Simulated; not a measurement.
# ZnS, r2SCAN: a self-consistent calculation at fixed positions

Program: an electronic-structure code (development build), plane waves with its own PAW datasets. The cell is a known structure type with other elements put in, then strained and with its atoms displaced. It was generated, and needn't be a real material.

## Input

Lengths are in Å, energies in eV and positions fractional. Keys for the starting density, mixing and convergence are left out.

```yaml
crystal:
  lattice:
    - [-0.047811, 2.707564, 2.582981]
    - [2.656114, -0.051201, 2.586371]
    - [2.659519, 2.714359, -0.054606]
  atoms:
    - { symbol: Zn, position: [0.975144, 0.038041, 0.033603] }
    - { symbol: S, position: [0.241746, 0.254939, 0.243601] }
kpoints:
  mp_grid: { grid: [6, 6, 6], shift: [0.0, 0.0, 0.5] }
magnetization:
  spin_polarized: false
scf:
  occupations: { method: methfessel_paxton, width: 0.2941 }
  lower_state_search: "off"
hamiltonian:
  pseudopotentials: { kind: paw }
  xc: r2scan
basis:
  ecutwfc: 500
```

## Result

- Free energy: -4233.2147 eV per cell, -2116.6073 eV per atom (its zero depends on the PAW datasets)
- Energy extrapolated to zero smearing: -4233.2147 eV per cell
- Valence electrons: 18
- k-points at the start of the run: 108
- Spin: not polarised

Electrons near each atom are the smooth valence density's integral over a sphere (radii in Å: Zn 1.40, S 1.32). The spheres may overlap, only waves up to 11 Å⁻¹ are summed, and the values aren't ionic charges.

| Atom | Electrons |
|---|---|
| Zn 1 | 11.62 |
| S 2 | 5.58 |

Long-wave Fourier components of the smooth valence density, as its integral over the cell times exp(-iG·r), in electrons:

| h k l | d, Å | Re | Im |
|---|---|---|---|
| 0 0 1 | 3.115 | 8.50 | -4.64 |
| 0 1 0 | 3.107 | 8.23 | -4.86 |
| 1 0 0 | 3.103 | 8.60 | -1.50 |
| 1 1 1 | 3.030 | 7.90 | 0.26 |
| 1 0 1 | 2.736 | 5.76 | -0.66 |
| 0 1 1 | 2.681 | 4.99 | -3.49 |
| 1 1 0 | 2.611 | 5.76 | -0.70 |
| 1 -1 0 | 1.931 | 6.41 | 2.47 |
| 0 1 -1 | 1.910 | 6.81 | -0.21 |
| 1 1 2 | 1.899 | 5.95 | -2.94 |
| 1 0 -1 | 1.889 | 6.29 | 2.22 |
| 2 1 1 | 1.869 | 6.51 | -0.78 |
| 1 2 1 | 1.853 | 5.67 | -3.07 |
| 1 -1 1 | 1.654 | 5.32 | 0.84 |

This state isn't known to be the ground state.
